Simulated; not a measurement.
# Cu8BaAs4, LDA: a self-consistent calculation at fixed positions

Program: an electronic-structure code (development build), plane waves with its own PAW datasets. The cell is strained, with displaced atoms. It was generated, and needn't be a real material.

## Input

Lengths are in Å, energies in eV and positions fractional. Keys for the starting density, mixing and convergence are left out.

```yaml
crystal:
  lattice:
    - [-0.043945, 0.006858, 3.956905]
    - [5.334683, -5.270618, 1.911541]
    - [5.434138, 5.326128, -2.027298]
  atoms:
    - { symbol: Cu, position: [0.323126, 0.677506, 0.385434] }
    - { symbol: Cu, position: [0.020553, 0.606422, 0.640301] }
    - { symbol: Cu, position: [0.634545, 0.343386, 0.592981] }
    - { symbol: Cu, position: [0.977154, 0.391388, 0.367047] }
    - { symbol: Cu, position: [0.672433, 0.539044, 0.876313] }
    - { symbol: Cu, position: [0.21286, 0.119332, 0.534533] }
    - { symbol: Cu, position: [0.301564, 0.445752, 0.109571] }
    - { symbol: Cu, position: [0.749608, 0.901451, 0.462926] }
    - { symbol: Ba, position: [0.003188, 0.015587, 0.988405] }
    - { symbol: As, position: [0.467041, 0.804514, 0.660719] }
    - { symbol: As, position: [0.221539, 0.333617, 0.81623] }
    - { symbol: As, position: [0.581839, 0.174751, 0.353278] }
    - { symbol: As, position: [0.733712, 0.671451, 0.166066] }
kpoints:
  mp_grid: { grid: [5, 3, 3], shift: [0.0, 0.0, 0.5] }
magnetization:
  spin_polarized: false
scf:
  occupations: { method: cold, width: 0.0329 }
  lower_state_search: "off"
hamiltonian:
  pseudopotentials: { kind: paw }
  xc: lda
basis:
  ecutwfc: 420
```

## Result

- Free energy: -77321.5389 eV per cell, -5947.8107 eV per atom (its zero depends on the PAW datasets)
- Energy extrapolated to zero smearing: -77321.5388 eV per cell
- Valence electrons: 222
- k-points at the start of the run: 23
- Spin: not polarised

Electrons near each atom are the smooth valence density's integral over a sphere (radii in Å: Cu 1.40, Ba 1.40, As 1.40). The spheres may overlap, only waves up to 11 Å⁻¹ are summed, and the values aren't ionic charges.

| Atom | Electrons |
|---|---|
| Cu 1 | 18.61 |
| Cu 2 | 18.69 |
| Cu 3 | 18.78 |
| Cu 4 | 18.62 |
| Cu 5 | 18.65 |
| Cu 6 | 18.78 |
| Cu 7 | 18.49 |
| Cu 8 | 18.83 |
| Ba 9 | 7.31 |
| As 10 | 14.29 |
| As 11 | 14.24 |
| As 12 | 14.48 |
| As 13 | 14.12 |

Long-wave Fourier components of the smooth valence density, as its integral over the cell times exp(-iG·r), in electrons:

| h k l | d, Å | Re | Im |
|---|---|---|---|
| 0 0 1 | 7.594 | -55.9 | 1.49 |
| 0 1 0 | 7.516 | -47.4 | -2.36 |
| 0 1 1 | 5.383 | -23.6 | -1.74 |
| 0 1 -1 | 5.302 | -25.0 | 6.03 |
| 0 0 2 | 3.797 | 19.0 | 2.07 |
| 0 2 0 | 3.758 | 0.76 | 1.30 |
| 1 0 -1 | 3.740 | -3.77 | -2.30 |
| 1 0 0 | 3.711 | -10.4 | 0.56 |
| 1 1 -1 | 3.702 | -13.2 | 0.01 |
| 1 1 0 | 3.687 | -20.3 | -1.60 |
| 0 1 2 | 3.410 | 35.2 | -3.34 |
| 0 2 1 | 3.389 | 23.2 | 2.79 |
| 0 1 -2 | 3.369 | 14.5 | -10.9 |
| 0 2 -1 | 3.348 | 31.8 | -2.78 |

This state isn't known to be the ground state.
